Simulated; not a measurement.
# Cu2Si2Ce2, PBE: a self-consistent calculation at fixed positions

Program: an electronic-structure code (development build), plane waves with its own PAW datasets. The cell is strained, with displaced atoms. It was generated, and needn't be a real material.

## Input

Lengths are in Å, energies in eV and positions fractional. Keys for the starting density, mixing and convergence are left out.

```yaml
crystal:
  lattice:
    - [4.126728, -0.046614, -0.040216]
    - [-2.103733, 3.604967, -0.109435]
    - [-0.07582, -0.282009, 7.981281]
  atoms:
    - { symbol: Cu, position: [0.361038, 0.696189, 0.754823] }
    - { symbol: Cu, position: [0.701261, 0.396362, 0.270047] }
    - { symbol: Si, position: [0.267022, 0.714501, 0.259201] }
    - { symbol: Si, position: [0.662807, 0.354954, 0.759192] }
    - { symbol: Ce, position: [0.035518, 0.007862, 0.015691] }
    - { symbol: Ce, position: [0.052146, 0.055391, 0.486867] }
kpoints:
  mp_grid: { grid: [5, 5, 3], shift: [0.0, 0.5, 0.0] }
magnetization:
  spin_polarized: true
scf:
  occupations: { method: methfessel_paxton, width: 0.0597 }
hamiltonian:
  pseudopotentials: { kind: paw }
  xc: pbe
basis:
  ecutwfc: 420
```

## Result

- Free energy: -27675.0669 eV per cell, -4612.5112 eV per atom (its zero depends on the PAW datasets)
- Energy extrapolated to zero smearing: -27675.0671 eV per cell
- Valence electrons: 70
- k-points at the start of the run: 38
- Spin: collinear
- Total spin moment of the cell: about 1.9 μB

Electrons near each atom are the smooth valence density's integral over a sphere (radii in Å: Cu 1.40, Si 1.40, Ce 1.40). The spheres may overlap, only waves up to 11 Å⁻¹ are summed, and the values aren't ionic charges. The spin moments are the program's own, from other spheres that don't overlap.

| Atom | Electrons | Spin moment, μB |
|---|---|---|
| Cu 1 | 18.75 | 0.01 |
| Cu 2 | 19.00 | 0.02 |
| Si 3 | 3.92 | 0.00 |
| Si 4 | 3.46 | -0.01 |
| Ce 5 | 9.37 | 0.64 |
| Ce 6 | 9.39 | 0.63 |

Long-wave Fourier components of the smooth valence density, as its integral over the cell times exp(-iG·r), in electrons:

| h k l | d, Å | Re | Im |
|---|---|---|---|
| 0 0 1 | 7.965 | -1.76 | -1.72 |
| 0 0 2 | 3.982 | -22.6 | 5.31 |
| 1 -1 0 | 3.610 | -3.71 | -3.34 |
| 0 1 0 | 3.574 | -7.57 | 3.33 |
| 1 0 0 | 3.537 | -4.49 | -0.58 |
| 0 1 -1 | 3.352 | 22.7 | -2.41 |
| 1 -1 1 | 3.311 | -25.2 | -1.64 |
| 1 0 -1 | 3.298 | -22.6 | 5.32 |
| 1 -1 -1 | 3.266 | 25.8 | 3.79 |
| 0 1 1 | 3.177 | -19.3 | 8.32 |
| 1 0 1 | 3.171 | 23.2 | -8.10 |
| 0 1 -2 | 2.760 | 22.0 | -3.33 |
| 1 0 -2 | 2.717 | 23.1 | -2.29 |
| 1 -1 2 | 2.699 | 22.2 | -1.14 |

This state isn't known to be the ground state. An open f shell has many self-consistent states, and a run often ends in a higher one.
